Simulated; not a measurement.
# Y2S2, r2SCAN: a self-consistent calculation at fixed positions

Program: an electronic-structure code (development build), plane waves with its own PAW datasets. The cell is strained, with displaced atoms. It was generated, and needn't be a real material.

## Input

Lengths are in Å, energies in eV and positions fractional. Keys for the starting density, mixing and convergence are left out.

```yaml
crystal:
  lattice:
    - [-2.676486, -0.021715, 2.705527]
    - [2.689676, 0.009394, 2.718718]
    - [0.031109, 5.43334, -0.012321]
  atoms:
    - { symbol: "Y", position: [0.022726, 0.988151, 0.477379] }
    - { symbol: "Y", position: [0.524642, 0.501361, 0.977437] }
    - { symbol: S, position: [0.955519, 0.018413, 0.008967] }
    - { symbol: S, position: [0.532501, 0.470787, 0.501042] }
kpoints:
  mp_grid: { grid: [5, 5, 4], shift: [0.0, 0.5, 0.5] }
magnetization:
  spin_polarized: false
scf:
  occupations: { method: cold, width: 0.0375 }
  lower_state_search: "off"
hamiltonian:
  pseudopotentials: { kind: paw }
  xc: r2scan
basis:
  ecutwfc: 500
```

## Result

- Free energy: -9539.4237 eV per cell, -2384.8559 eV per atom (its zero depends on the PAW datasets)
- Energy extrapolated to zero smearing: -9539.4239 eV per cell
- Valence electrons: 34
- k-points at the start of the run: 50
- Spin: not polarised

Electrons near each atom are the smooth valence density's integral over a sphere (radii in Å: Y 1.40, S 1.32). The spheres may overlap, only waves up to 11 Å⁻¹ are summed, and the values aren't ionic charges.

| Atom | Electrons |
|---|---|
| Y 1 | 9.05 |
| Y 2 | 9.10 |
| S 3 | 5.67 |
| S 4 | 5.64 |

Long-wave Fourier components of the smooth valence density, as its integral over the cell times exp(-iG·r), in electrons:

| h k l | d, Å | Re | Im |
|---|---|---|---|
| 0 0 1 | 5.433 | -0.01 | -0.24 |
| 0 1 0 | 3.824 | 0.01 | -0.56 |
| 1 0 0 | 3.805 | -0.06 | 1.89 |
| 0 1 1 | 3.135 | -5.20 | -1.94 |
| 1 0 -1 | 3.134 | -5.05 | 3.62 |
| 0 1 -1 | 3.120 | -5.26 | 1.60 |
| 1 0 1 | 3.100 | -5.39 | 0.11 |
| 0 0 2 | 2.716 | 13.4 | 2.34 |
| 1 1 0 | 2.712 | 13.6 | -0.76 |
| 1 -1 0 | 2.683 | 13.0 | -1.63 |
| 1 1 -1 | 2.431 | -0.12 | 0.04 |
| 1 1 1 | 2.422 | 0.02 | -0.15 |
| 1 -1 -1 | 2.417 | 0.04 | 1.62 |
| 1 -1 1 | 2.395 | 0.05 | 1.43 |

This state isn't known to be the ground state.
